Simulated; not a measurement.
# IrAs, PBE with spin-orbit coupling: a self-consistent calculation at fixed positions

Program: an electronic-structure code (development build), plane waves with its own PAW datasets. The cell is a known structure type with other elements put in, at an estimated volume. It was generated, and needn't be a real material.

## Input

Lengths are in Å, energies in eV and positions fractional. Keys for the starting density, mixing and convergence are left out.

```yaml
crystal:
  lattice:
    - [3.41734213, 0.0, 0.0]
    - [0.0, 3.41734213, 0.0]
    - [0.0, 0.0, 3.41734213]
  atoms:
    - { symbol: Ir, position: [0.5, 0.5, 0.5], spin: 1, spin_axis: [0.0, 0.0, 1.0] }
    - { symbol: As, position: [0.0, 0.0, 0.0] }
kpoints:
  mp_grid: { grid: [5, 5, 5], shift: [0.5, 0.5, 0.5] }
magnetization:
  noncollinear: true
  spin_orbit: true
scf:
  occupations: { method: fermi_dirac, width: 0.0486 }
hamiltonian:
  pseudopotentials: { kind: paw_fr }
  xc: pbe
basis:
  ecutwfc: 420
```

## Result

- Free energy: -16822.0067 eV per cell, -8411.0034 eV per atom (its zero depends on the PAW datasets)
- Energy extrapolated to zero smearing: -16821.9976 eV per cell
- Valence electrons: 32
- k-points at the start of the run: 18
- Spin: spinor wavefunctions
- Total spin moment of the cell: about (0.0, 0.0, 0.0) μB

Electrons near each atom are the smooth valence density's integral over a sphere (radii in Å: Ir 1.40, As 1.40). The spheres may overlap, only waves up to 11 Å⁻¹ are summed, and the values aren't ionic charges. The spin moments are the program's own, under a smooth weight round each atom that overlaps its neighbours', so an atom can show some of a neighbour's spin and they needn't add up to the total.

| Atom | Electrons | Spin moment (x, y, z), μB |
|---|---|---|
| Ir 1 | 15.48 | 0.00, 0.00, 0.02 |
| As 2 | 13.70 | 0.00, 0.00, 0.00 |

Long-wave Fourier components of the smooth valence density, as its integral over the cell times exp(-iG·r), in electrons:

| h k l | d, Å | Re | Im |
|---|---|---|---|
| 0 0 1 | 3.417 | -0.34 | 0.00 |
| 0 1 0 | 3.417 | -0.34 | 0.00 |
| 1 0 0 | 3.417 | -0.34 | 0.00 |
| 0 1 1 | 2.416 | 16.1 | 0.00 |
| 0 1 -1 | 2.416 | 16.1 | 0.00 |
| 1 0 1 | 2.416 | 16.1 | 0.00 |
| 1 0 -1 | 2.416 | 16.1 | 0.00 |
| 1 1 0 | 2.416 | 16.1 | 0.00 |
| 1 -1 0 | 2.416 | 16.1 | 0.00 |
| 1 1 1 | 1.973 | 1.49 | 0.00 |
| 1 1 -1 | 1.973 | 1.49 | 0.00 |
| 1 -1 1 | 1.973 | 1.49 | 0.00 |
| 1 -1 -1 | 1.973 | 1.49 | 0.00 |
| 0 0 2 | 1.709 | 10.1 | 0.00 |

This state isn't known to be the ground state.
